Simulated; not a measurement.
# Rb2ScF6Na, a composed functional: a self-consistent calculation at fixed positions

Program: an electronic-structure code (development build), plane waves with its own PAW datasets. The cell is a known structure type with other elements put in, at an estimated volume. It was generated, and needn't be a real material.

## Input

Lengths are in Å, energies in eV and positions fractional. Keys for the starting density, mixing and convergence are left out.

```yaml
crystal:
  lattice:
    - [0.0, 4.287208, 4.287208]
    - [4.287208, 0.0, 4.287208]
    - [4.287208, 4.287208, 0.0]
  atoms:
    - { symbol: Rb, position: [0.25, 0.25, 0.25] }
    - { symbol: Rb, position: [0.75, 0.75, 0.75] }
    - { symbol: Sc, position: [0.0, 0.0, 0.0] }
    - { symbol: F, position: [0.7658, 0.2342, 0.2342] }
    - { symbol: F, position: [0.2342, 0.7658, 0.2342] }
    - { symbol: F, position: [0.2342, 0.7658, 0.7658] }
    - { symbol: F, position: [0.7658, 0.2342, 0.7658] }
    - { symbol: F, position: [0.2342, 0.2342, 0.7658] }
    - { symbol: F, position: [0.7658, 0.7658, 0.2342] }
    - { symbol: Na, position: [0.5, 0.5, 0.5] }
kpoints:
  mp_grid: { grid: [2, 2, 2], shift: [0, 0, 0] }
magnetization:
  spin_polarized: false
scf:
  occupations: { method: fermi_dirac }
hamiltonian:
  pseudopotentials: { kind: paw }
  xc:
    exchange: hjs_pbesol
    correlation: pbesol
    exx: { coeff: 0.235, omega: 0.246 }
basis:
  ecutwfc: 420
```

## Result

The hybrid ran on the mesh above. Its free energy and density were then corrected to a 4×4×4 mesh, by adding the change that a PBEsol run showed between the two meshes.

- Free energy: -14894.5269 eV per cell, -1489.4527 eV per atom (its zero depends on the PAW datasets)
- Valence electrons: 80
- k-points at the start of the run: 3
- Spin: not polarised

Electrons near each atom are the smooth valence density's integral over a sphere (radii in Å: Rb 1.40, Sc 1.40, F 0.96, Na 1.40). The spheres may overlap, only waves up to 11 Å⁻¹ are summed, and the values aren't ionic charges.

| Atom | Electrons |
|---|---|
| Rb 1 | 7.45 |
| Rb 2 | 7.45 |
| Sc 3 | 10.24 |
| F 4 | 6.75 |
| F 5 | 6.75 |
| F 6 | 6.75 |
| F 7 | 6.75 |
| F 8 | 6.75 |
| F 9 | 6.75 |
| Na 10 | 8.44 |

Long-wave Fourier components of the smooth valence density, as its integral over the cell times exp(-iG·r), in electrons:

| h k l | d, Å | Re | Im |
|---|---|---|---|
| 0 0 1 | 4.950 | 4.50 | 0.00 |
| 0 1 0 | 4.950 | 4.50 | 0.00 |
| 1 0 0 | 4.950 | 4.50 | 0.00 |
| 1 1 1 | 4.950 | 4.50 | 0.00 |
| 0 1 1 | 4.287 | 16.5 | 0.00 |
| 1 0 1 | 4.287 | 16.5 | 0.00 |
| 1 1 0 | 4.287 | 16.5 | 0.00 |
| 0 1 -1 | 3.031 | 10.7 | 0.00 |
| 1 0 -1 | 3.031 | 10.7 | 0.00 |
| 1 1 2 | 3.031 | 10.7 | 0.00 |
| 1 2 1 | 3.031 | 10.7 | 0.00 |
| 1 -1 0 | 3.031 | 10.7 | 0.00 |
| 2 1 1 | 3.031 | 10.7 | 0.00 |
| 0 1 2 | 2.585 | -1.76 | 0.00 |

This state isn't known to be the ground state.
